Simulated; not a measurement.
# LiCdP, PBE: a self-consistent calculation at fixed positions

Program: an electronic-structure code (development build), plane waves with its own PAW datasets. The cell is a known structure type with other elements put in, then strained and with its atoms displaced. It was generated, and needn't be a real material.

## Input

Lengths are in Å, energies in eV and positions fractional. Keys for the starting density, mixing and convergence are left out.

```yaml
crystal:
  lattice:
    - [-0.01193, 3.00633, 2.98648]
    - [3.010296, -0.024972, 2.999522]
    - [2.991989, 3.001065, -0.006665]
  atoms:
    - { symbol: Li, position: [0.776031, 0.84518, 0.66461] }
    - { symbol: Cd, position: [0.253993, 0.191172, 0.171844] }
    - { symbol: P, position: [0.972547, 0.014447, 0.033834] }
kpoints:
  mp_grid: { grid: [5, 5, 5], shift: [0.5, 0.5, 0.5] }
magnetization:
  spin_polarized: false
scf:
  occupations: { method: fermi_dirac }
  lower_state_search: "off"
hamiltonian:
  pseudopotentials: { kind: paw }
  xc: pbe
basis:
  ecutwfc: 420
```

## Result

- Free energy: -9214.5115 eV per cell, -3071.5038 eV per atom (its zero depends on the PAW datasets)
- Energy extrapolated to zero smearing: -9214.5114 eV per cell
- Valence electrons: 28
- k-points at the start of the run: 63
- Spin: not polarised

Electrons near each atom are the smooth valence density's integral over a sphere (radii in Å: Li 1.40, Cd 1.40, P 1.39). The spheres may overlap, only waves up to 11 Å⁻¹ are summed, and the values aren't ionic charges.

| Atom | Electrons |
|---|---|
| Li 1 | 3.07 |
| Cd 2 | 19.09 |
| P 3 | 4.99 |

Long-wave Fourier components of the smooth valence density, as the integral over the cell of the density times exp(-iG·r), in electrons:

| h k l | d, Å | Re | Im |
|---|---|---|---|
| 0 1 0 | 3.493 | 8.90 | -12.3 |
| 1 0 0 | 3.473 | 2.40 | -12.2 |
| 0 0 1 | 3.465 | 8.21 | -11.7 |
| 1 1 1 | 3.455 | -8.87 | 7.51 |
| 1 0 1 | 3.016 | -11.9 | -6.84 |
| 0 1 1 | 3.007 | -8.84 | -10.7 |
| 1 1 0 | 2.996 | -12.1 | -3.10 |
| 1 -1 0 | 2.140 | 11.1 | -3.07 |
| 0 1 -1 | 2.133 | 11.0 | -2.53 |
| 1 2 1 | 2.125 | 4.99 | 8.03 |
| 1 0 -1 | 2.120 | 10.1 | -5.70 |
| 1 1 2 | 2.119 | 4.15 | 9.90 |
| 2 1 1 | 2.119 | 8.64 | 6.58 |
| 1 -1 1 | 1.826 | -0.34 | -7.36 |

This state isn't known to be the ground state.
